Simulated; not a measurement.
# ZnBa2Sb2, r2SCAN: a self-consistent calculation at fixed positions

Program: an electronic-structure code (development build), plane waves with its own PAW datasets. The cell is a known structure type with other elements put in, at an estimated volume. It was generated, and needn't be a real material.

## Input

Lengths are in Å, energies in eV and positions fractional. Keys for the starting density, mixing and convergence are left out.

```yaml
crystal:
  lattice:
    - [-2.344364, 3.75276, 4.832633]
    - [4.688728, 0.0, 0.0]
    - [2.344364, 3.75276, -4.832633]
  atoms:
    - { symbol: Zn, position: [0.0, 0.0, 0.0] }
    - { symbol: Ba, position: [0.72021, 0.22021, 0.27979] }
    - { symbol: Ba, position: [0.27979, 0.77979, 0.72021] }
    - { symbol: Sb, position: [0.7016, 0.5, 0.7016] }
    - { symbol: Sb, position: [0.2984, 0.5, 0.2984] }
kpoints:
  mp_grid: { grid: [3, 4, 3], shift: [0.5, 0.5, 0.5] }
magnetization:
  spin_polarized: false
scf:
  occupations: { method: fermi_dirac }
  lower_state_search: "off"
hamiltonian:
  pseudopotentials: { kind: paw }
  xc: r2scan
basis:
  ecutwfc: 500
```

## Result

- Free energy: -28256.6436 eV per cell, -5651.3287 eV per atom (its zero depends on the PAW datasets)
- Energy extrapolated to zero smearing: -28256.6155 eV per cell
- Valence electrons: 62
- k-points at the start of the run: 12
- Spin: not polarised

Electrons near each atom are the smooth valence density's integral over a sphere (radii in Å: Zn 1.40, Ba 1.40, Sb 1.40). The spheres may overlap, only waves up to 11 Å⁻¹ are summed, and the values aren't ionic charges.

| Atom | Electrons |
|---|---|
| Zn 1 | 10.94 |
| Ba 2 | 7.38 |
| Ba 3 | 7.38 |
| Sb 4 | 13.17 |
| Sb 5 | 13.17 |

Long-wave Fourier components of the smooth valence density, as its integral over the cell times exp(-iG·r), in electrons:

| h k l | d, Å | Re | Im |
|---|---|---|---|
| 0 0 1 | 5.928 | 0.34 | 0.00 |
| 1 0 0 | 5.928 | 0.34 | 0.00 |
| 1 0 -1 | 4.833 | 22.8 | 0.00 |
| 0 1 0 | 4.218 | -10.7 | 0.00 |
| 1 -1 -1 | 4.218 | -10.7 | 0.00 |
| 0 1 1 | 3.977 | 5.78 | 0.00 |
| 1 -1 0 | 3.977 | 5.78 | 0.00 |
| 1 0 1 | 3.753 | 1.50 | 0.00 |
| 0 1 -1 | 3.071 | 20.6 | 0.00 |
| 1 1 0 | 3.071 | 20.6 | 0.00 |
| 1 -1 -2 | 3.071 | 20.6 | 0.00 |
| 2 -1 -1 | 3.071 | 20.6 | 0.00 |
| 0 0 2 | 2.964 | -12.3 | 0.00 |
| 2 0 0 | 2.964 | -12.3 | 0.00 |

This state isn't known to be the ground state.
